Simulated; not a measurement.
# Sr3Sb4Li4, PBE: a self-consistent calculation at fixed positions

Program: an electronic-structure code (development build), plane waves with its own PAW datasets. The cell is strained, with displaced atoms. It was generated, and needn't be a real material.

## Input

Lengths are in Å, energies in eV and positions fractional. Keys for the starting density, mixing and convergence are left out.

```yaml
crystal:
  lattice:
    - [0.108391, 4.78566, -0.006581]
    - [0.135819, -0.010115, 7.40798]
    - [7.77648, 2.5738, -3.563856]
  atoms:
    - { symbol: Sr, position: [0.522792, 0.004824, 0.987667] }
    - { symbol: Sb, position: [0.97315, 0.313052, 0.003723] }
    - { symbol: Sb, position: [0.01377, 0.685333, 0.987827] }
    - { symbol: Sb, position: [0.300587, 0.208669, 0.416714] }
    - { symbol: Sb, position: [0.70382, 0.804568, 0.583021] }
    - { symbol: Sr, position: [0.3886, 0.606476, 0.243086] }
    - { symbol: Sr, position: [0.629451, 0.373593, 0.737676] }
    - { symbol: Li, position: [0.835678, 0.34105, 0.356001] }
    - { symbol: Li, position: [0.171785, 0.00459, 0.642805] }
    - { symbol: Li, position: [0.838732, 0.006142, 0.369013] }
    - { symbol: Li, position: [0.174954, 0.61747, 0.640667] }
kpoints:
  mp_grid: { grid: [4, 3, 3], shift: [0.5, 0.5, 0.0] }
magnetization:
  spin_polarized: false
scf:
  occupations: { method: fermi_dirac }
  lower_state_search: "off"
hamiltonian:
  pseudopotentials: { kind: paw }
  xc: pbe
basis:
  ecutwfc: 420
```

## Result

- Free energy: -37398.5398 eV per cell, -3399.8673 eV per atom (its zero depends on the PAW datasets)
- Energy extrapolated to zero smearing: -37398.5093 eV per cell
- Valence electrons: 102
- k-points at the start of the run: 18
- Spin: not polarised

Electrons near each atom are the smooth valence density's integral over a sphere (radii in Å: Sr 1.40, Sb 1.40, Li 1.40). The spheres may overlap, only waves up to 11 Å⁻¹ are summed, and the values aren't ionic charges.

| Atom | Electrons |
|---|---|
| Sr 1 | 8.07 |
| Sb 2 | 13.26 |
| Sb 3 | 13.22 |
| Sb 4 | 13.25 |
| Sb 5 | 13.22 |
| Sr 6 | 8.04 |
| Sr 7 | 8.05 |
| Li 8 | 2.76 |
| Li 9 | 2.73 |
| Li 10 | 2.75 |
| Li 11 | 2.72 |

Long-wave Fourier components of the smooth valence density, as its integral over the cell times exp(-iG·r), in electrons:

| h k l | d, Å | Re | Im |
|---|---|---|---|
| 0 0 1 | 7.780 | 4.89 | 1.47 |
| 0 1 0 | 6.784 | -4.59 | -2.00 |
| 0 1 -1 | 6.592 | -4.06 | -0.35 |
| 1 0 1 | 4.630 | 5.54 | 1.94 |
| 1 0 0 | 4.514 | 4.15 | 2.41 |
| 0 1 1 | 4.324 | -15.3 | 1.86 |
| 0 1 -2 | 4.176 | -9.29 | -1.07 |
| 1 -1 1 | 4.024 | -22.7 | -2.14 |
| 1 1 0 | 4.010 | -18.0 | 2.09 |
| 0 0 2 | 3.890 | 24.6 | 0.66 |
| 0 2 -1 | 3.702 | 17.0 | -2.18 |
| 1 1 1 | 3.651 | 3.33 | -1.49 |
| 1 -1 2 | 3.601 | 1.05 | -0.39 |
| 1 0 2 | 3.598 | 29.2 | 2.68 |

This state isn't known to be the ground state.
